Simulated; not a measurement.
# Li2Ta2Ge2O10, PBE: a self-consistent calculation at fixed positions

Program: an electronic-structure code (development build), plane waves with its own PAW datasets. The cell matches entry 2103314 of the Crystallography Open Database, at 0.999 times its volume per atom.

## Input

Lengths are in Å, energies in eV and positions fractional. Keys for the starting density, mixing and convergence are left out.

```yaml
crystal:
  lattice:
    - [3.78709, 4.057729, 0.0]
    - [3.78709, -4.057729, 0.0]
    - [3.692339, 0.0, -6.514257]
  atoms:
    - { symbol: Li, position: [0.3128, 0.6872, 0.25] }
    - { symbol: Li, position: [0.6872, 0.3128, 0.75] }
    - { symbol: Ta, position: [0.0, 0.0, 0.0] }
    - { symbol: Ta, position: [0.0, 0.0, 0.5] }
    - { symbol: Ge, position: [0.36046, 0.63954, 0.75] }
    - { symbol: Ge, position: [0.63954, 0.36046, 0.25] }
    - { symbol: O, position: [0.0673, 0.9327, 0.25] }
    - { symbol: O, position: [0.9327, 0.0673, 0.75] }
    - { symbol: O, position: [0.6976, 0.7006, 0.1495] }
    - { symbol: O, position: [0.2994, 0.3024, 0.3505] }
    - { symbol: O, position: [0.3024, 0.2994, 0.8505] }
    - { symbol: O, position: [0.7006, 0.6976, 0.6495] }
    - { symbol: O, position: [0.2377, 0.7639, 0.94] }
    - { symbol: O, position: [0.2361, 0.7623, 0.56] }
    - { symbol: O, position: [0.7623, 0.2361, 0.06] }
    - { symbol: O, position: [0.7639, 0.2377, 0.44] }
kpoints:
  mp_grid: { grid: [4, 4, 3], shift: [0.0, 0.0, 0.5] }
magnetization:
  spin_polarized: false
scf:
  occupations: { method: fermi_dirac }
  lower_state_search: "off"
hamiltonian:
  pseudopotentials: { kind: paw }
  xc: pbe
basis:
  ecutwfc: 420
```

## Result

- Free energy: -34550.3452 eV per cell, -2159.3966 eV per atom (its zero depends on the PAW datasets)
- Energy extrapolated to zero smearing: -34550.3452 eV per cell
- Valence electrons: 120
- k-points at the start of the run: 17
- Spin: not polarised

Electrons near each atom are the smooth valence density's integral over a sphere (radii in Å: Li 1.40, Ta 1.40, Ge 1.40, O 0.95). The spheres may overlap, only waves up to 11 Å⁻¹ are summed, and the values aren't ionic charges.

| Atom | Electrons |
|---|---|
| Li 1 | 3.22 |
| Li 2 | 3.22 |
| Ta 3 | 11.92 |
| Ta 4 | 11.92 |
| Ge 5 | 15.10 |
| Ge 6 | 15.10 |
| O 7 | 5.83 |
| O 8 | 5.83 |
| O 9 | 5.84 |
| O 10 | 5.84 |
| O 11 | 5.84 |
| O 12 | 5.84 |
| O 13 | 5.81 |
| O 14 | 5.81 |
| O 15 | 5.81 |
| O 16 | 5.81 |

Long-wave Fourier components of the smooth valence density, as its integral over the cell times exp(-iG·r), in electrons:

| h k l | d, Å | Re | Im |
|---|---|---|---|
| 0 1 0 | 5.115 | 7.45 | 0.00 |
| 1 0 0 | 5.115 | 7.45 | 0.00 |
| 0 1 1 | 5.076 | -16.9 | 0.00 |
| 1 0 1 | 5.076 | 16.9 | 0.00 |
| 1 -1 0 | 4.058 | 17.1 | 0.00 |
| 1 -1 1 | 3.444 | -22.9 | 0.00 |
| 1 -1 -1 | 3.444 | 22.9 | 0.00 |
| 0 1 -1 | 3.435 | 15.2 | 0.00 |
| 1 0 -1 | 3.435 | -15.2 | 0.00 |
| 0 1 2 | 3.400 | 40.5 | 0.00 |
| 1 0 2 | 3.400 | 40.5 | 0.00 |
| 1 1 0 | 3.295 | 51.0 | 0.00 |
| 0 0 2 | 3.257 | -11.2 | 0.00 |
| 1 1 2 | 3.253 | -11.5 | 0.00 |

This state isn't known to be the ground state.
